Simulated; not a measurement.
# Pb3Lu, r2SCAN: a self-consistent calculation at fixed positions

Program: an electronic-structure code (development build), plane waves with its own PAW datasets. The cell is strained, with displaced atoms. It was generated, and needn't be a real material.

## Input

Lengths are in Å, energies in eV and positions fractional. Keys for the starting density, mixing and convergence are left out.

```yaml
crystal:
  lattice:
    - [4.947063, -0.04869, -0.109484]
    - [-0.04869, 4.7389, 0.024443]
    - [-0.109484, 0.024443, 4.96982]
  atoms:
    - { symbol: Pb, position: [0.985178, 0.43683, 0.445842] }
    - { symbol: Pb, position: [0.483152, 0.912795, 0.605827] }
    - { symbol: Pb, position: [0.446277, 0.536031, 0.052628] }
    - { symbol: Lu, position: [0.901052, 0.995189, 0.96555] }
kpoints:
  mp_grid: { grid: [4, 4, 4], shift: [0.5, 0.0, 0.0] }
magnetization:
  spin_polarized: false
scf:
  occupations: { method: fermi_dirac }
  lower_state_search: "off"
hamiltonian:
  pseudopotentials: { kind: paw }
  xc: r2scan
basis:
  ecutwfc: 500
```

## Result

- Free energy: -50505.9233 eV per cell, -12626.4808 eV per atom (its zero depends on the PAW datasets)
- Energy extrapolated to zero smearing: -50505.8797 eV per cell
- Valence electrons: 67
- k-points at the start of the run: 32
- Spin: not polarised

Electrons near each atom are the smooth valence density's integral over a sphere (radii in Å: Pb 1.40, Lu 1.40). The spheres may overlap, only waves up to 11 Å⁻¹ are summed, and the values aren't ionic charges.

| Atom | Electrons |
|---|---|
| Pb 1 | 12.06 |
| Pb 2 | 12.18 |
| Pb 3 | 12.14 |
| Lu 4 | 22.82 |

Long-wave Fourier components of the smooth valence density, as its integral over the cell times exp(-iG·r), in electrons:

| h k l | d, Å | Re | Im |
|---|---|---|---|
| 0 0 1 | 4.966 | 12.2 | 4.13 |
| 1 0 0 | 4.943 | 6.96 | 8.63 |
| 0 1 0 | 4.738 | 9.83 | 4.42 |
| 1 0 -1 | 3.583 | 8.06 | 10.2 |
| 1 -1 0 | 3.455 | 6.60 | 21.1 |
| 0 1 1 | 3.444 | 8.35 | 15.8 |
| 1 0 1 | 3.429 | 3.11 | 5.52 |
| 0 1 -1 | 3.412 | 15.0 | -11.8 |
| 1 1 0 | 3.387 | 8.66 | 2.95 |
| 1 -1 -1 | 2.887 | 32.9 | 9.04 |
| 1 1 -1 | 2.829 | 30.0 | 17.9 |
| 1 -1 1 | 2.787 | 28.0 | 7.56 |
| 1 1 1 | 2.768 | 28.5 | 15.9 |
| 0 0 2 | 2.483 | 24.5 | 0.59 |

This state isn't known to be the ground state.
